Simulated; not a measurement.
# C4La2B4, PBEsol: a self-consistent calculation at fixed positions

Program: an electronic-structure code (development build), plane waves with its own PAW datasets. The cell matches entry 2107218 of the Crystallography Open Database, at 1.029 times its volume per atom.

## Input

Lengths are in Å, energies in eV and positions fractional. Keys for the starting density, mixing and convergence are left out.

```yaml
crystal:
  lattice:
    - [3.857908, 0.0, 0.0]
    - [0.0, 3.857908, 0.0]
    - [0.0, 0.0, 7.998562]
  atoms:
    - { symbol: C, position: [0.173, 0.5, 0.25] }
    - { symbol: C, position: [0.5, 0.827, 0.75] }
    - { symbol: C, position: [0.827, 0.5, 0.25] }
    - { symbol: C, position: [0.5, 0.173, 0.75] }
    - { symbol: La, position: [0.0, 0.0, 0.0] }
    - { symbol: La, position: [0.0, 0.0, 0.5] }
    - { symbol: B, position: [0.5, 0.226, 0.25] }
    - { symbol: B, position: [0.226, 0.5, 0.75] }
    - { symbol: B, position: [0.5, 0.774, 0.25] }
    - { symbol: B, position: [0.774, 0.5, 0.75] }
kpoints:
  mp_grid: { grid: [5, 5, 3], shift: [0.0, 0.0, 0.0] }
magnetization:
  spin_polarized: false
scf:
  occupations: { method: fermi_dirac }
  lower_state_search: "off"
hamiltonian:
  pseudopotentials: { kind: paw }
  xc: pbesol
basis:
  ecutwfc: 420
```

## Result

- Free energy: -13922.9078 eV per cell, -1392.2908 eV per atom (its zero depends on the PAW datasets)
- Energy extrapolated to zero smearing: -13922.8568 eV per cell
- Valence electrons: 50
- k-points at the start of the run: 12
- Spin: not polarised

Electrons near each atom are the smooth valence density's integral over a sphere (radii in Å: C 1.06, La 1.40, B 1.15). The spheres may overlap, only waves up to 11 Å⁻¹ are summed, and the values aren't ionic charges.

| Atom | Electrons |
|---|---|
| C 1 | 4.49 |
| C 2 | 4.49 |
| C 3 | 4.49 |
| C 4 | 4.49 |
| La 5 | 8.29 |
| La 6 | 8.29 |
| B 7 | 3.39 |
| B 8 | 3.39 |
| B 9 | 3.39 |
| B 10 | 3.39 |

Long-wave Fourier components of the smooth valence density, as its integral over the cell times exp(-iG·r), in electrons:

| h k l | d, Å | Re | Im |
|---|---|---|---|
| 0 0 2 | 3.999 | -7.66 | 0.00 |
| 0 1 0 | 3.858 | 5.20 | 0.00 |
| 1 0 0 | 3.858 | 5.20 | 0.00 |
| 0 1 1 | 3.475 | 0.00 | 3.80 |
| 0 1 -1 | 3.475 | 0.00 | -3.80 |
| 1 0 1 | 3.475 | 0.00 | -3.80 |
| 1 0 -1 | 3.475 | 0.00 | 3.80 |
| 0 1 2 | 2.777 | 11.3 | 0.00 |
| 0 1 -2 | 2.777 | 11.3 | 0.00 |
| 1 0 2 | 2.777 | 11.3 | 0.00 |
| 1 0 -2 | 2.777 | 11.3 | 0.00 |
| 1 1 0 | 2.728 | 1.80 | 0.00 |
| 1 -1 0 | 2.728 | 1.80 | 0.00 |
| 1 1 2 | 2.254 | 7.82 | 0.00 |

This state isn't known to be the ground state.
